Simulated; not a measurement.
# Cd8Ca4Sb8, r2SCAN: a self-consistent calculation at fixed positions

Program: an electronic-structure code (development build), plane waves with its own PAW datasets. The cell is a crystal's, with a point defect. It was generated, and needn't be a real material.

## Input

Lengths are in Å, energies in eV and positions fractional. Keys for the starting density, mixing and convergence are left out.

```yaml
crystal:
  lattice:
    - [4.63206, 8.216421, 0.021399]
    - [-4.735337, 8.276048, -0.028135]
    - [0.040472, -0.003177, 7.712969]
  atoms:
    - { symbol: Cd, position: [0.158808, 0.170749, 0.628128] }
    - { symbol: Cd, position: [0.166512, 0.66026, 0.628464] }
    - { symbol: Cd, position: [0.661044, 0.166789, 0.629804] }
    - { symbol: Cd, position: [0.669595, 0.662565, 0.633854] }
    - { symbol: Ca, position: [0.322579, 0.338597, 0.372439] }
    - { symbol: Cd, position: [0.329986, 0.843562, 0.369406] }
    - { symbol: Cd, position: [0.82963, 0.331511, 0.365151] }
    - { symbol: Cd, position: [0.830948, 0.838025, 0.37408] }
    - { symbol: Sb, position: [0.164771, 0.17941, 0.235808] }
    - { symbol: Sb, position: [0.163356, 0.673581, 0.23793] }
    - { symbol: Sb, position: [0.671645, 0.167565, 0.239761] }
    - { symbol: Sb, position: [0.670403, 0.661913, 0.238506] }
    - { symbol: Sb, position: [0.337451, 0.331203, 0.759336] }
    - { symbol: Sb, position: [0.324865, 0.8362, 0.757404] }
    - { symbol: Sb, position: [0.82832, 0.337135, 0.761358] }
    - { symbol: Sb, position: [0.838689, 0.832675, 0.765362] }
    - { symbol: Ca, position: [0.003552, 0.995038, 0.997987] }
    - { symbol: Cd, position: [0.996843, 0.496129, 0.999161] }
    - { symbol: Ca, position: [0.50007, 0.993526, 0.00747] }
    - { symbol: Ca, position: [0.509557, 0.496015, 0.992886] }
kpoints:
  mp_grid: { grid: [3, 3, 3], shift: [0.5, 0.5, 0.5] }
magnetization:
  spin_polarized: false
scf:
  occupations: { method: fermi_dirac, width: 0.0255 }
  lower_state_search: "off"
hamiltonian:
  pseudopotentials: { kind: paw }
  xc: r2scan
basis:
  ecutwfc: 500
```

## Result

- Free energy: -125435.2347 eV per cell, -6271.7617 eV per atom (its zero depends on the PAW datasets)
- Energy extrapolated to zero smearing: -125435.2338 eV per cell
- Valence electrons: 320
- k-points at the start of the run: 14
- Spin: not polarised

Electrons near each atom are the smooth valence density's integral over a sphere (radii in Å: Cd 1.40, Ca 1.40, Sb 1.40). The spheres may overlap, only waves up to 11 Å⁻¹ are summed, and the values aren't ionic charges.

| Atom | Electrons |
|---|---|
| Cd 1 | 18.68 |
| Cd 2 | 18.70 |
| Cd 3 | 18.71 |
| Cd 4 | 18.66 |
| Ca 5 | 8.56 |
| Cd 6 | 18.65 |
| Cd 7 | 18.68 |
| Cd 8 | 18.66 |
| Sb 9 | 13.25 |
| Sb 10 | 13.22 |
| Sb 11 | 13.25 |
| Sb 12 | 13.18 |
| Sb 13 | 13.23 |
| Sb 14 | 13.20 |
| Sb 15 | 13.20 |
| Sb 16 | 13.18 |
| Ca 17 | 8.34 |
| Cd 18 | 18.47 |
| Ca 19 | 8.32 |
| Ca 20 | 8.33 |

Long-wave Fourier components of the smooth valence density, as its integral over the cell times exp(-iG·r), in electrons:

| h k l | d, Å | Re | Im |
|---|---|---|---|
| 1 1 0 | 8.246 | -4.80 | -8.91 |
| 0 1 0 | 8.189 | -5.81 | 6.18 |
| 1 0 0 | 8.101 | 16.9 | 9.75 |
| 0 0 1 | 7.713 | -42.3 | 7.27 |
| 0 1 -1 | 5.641 | -18.0 | 0.58 |
| 1 1 -1 | 5.635 | -4.98 | 6.04 |
| 1 1 1 | 5.631 | -19.4 | 0.58 |
| 1 0 1 | 5.610 | 12.3 | -8.10 |
| 0 1 1 | 5.588 | -8.28 | -9.94 |
| 1 0 -1 | 5.562 | 0.23 | -0.06 |
| 1 2 0 | 4.767 | 0.19 | 2.07 |
| 2 1 0 | 4.715 | -18.3 | 1.03 |
| 1 -1 0 | 4.683 | -18.5 | -2.63 |
| 2 2 0 | 4.123 | -67.9 | 9.08 |

This state isn't known to be the ground state.
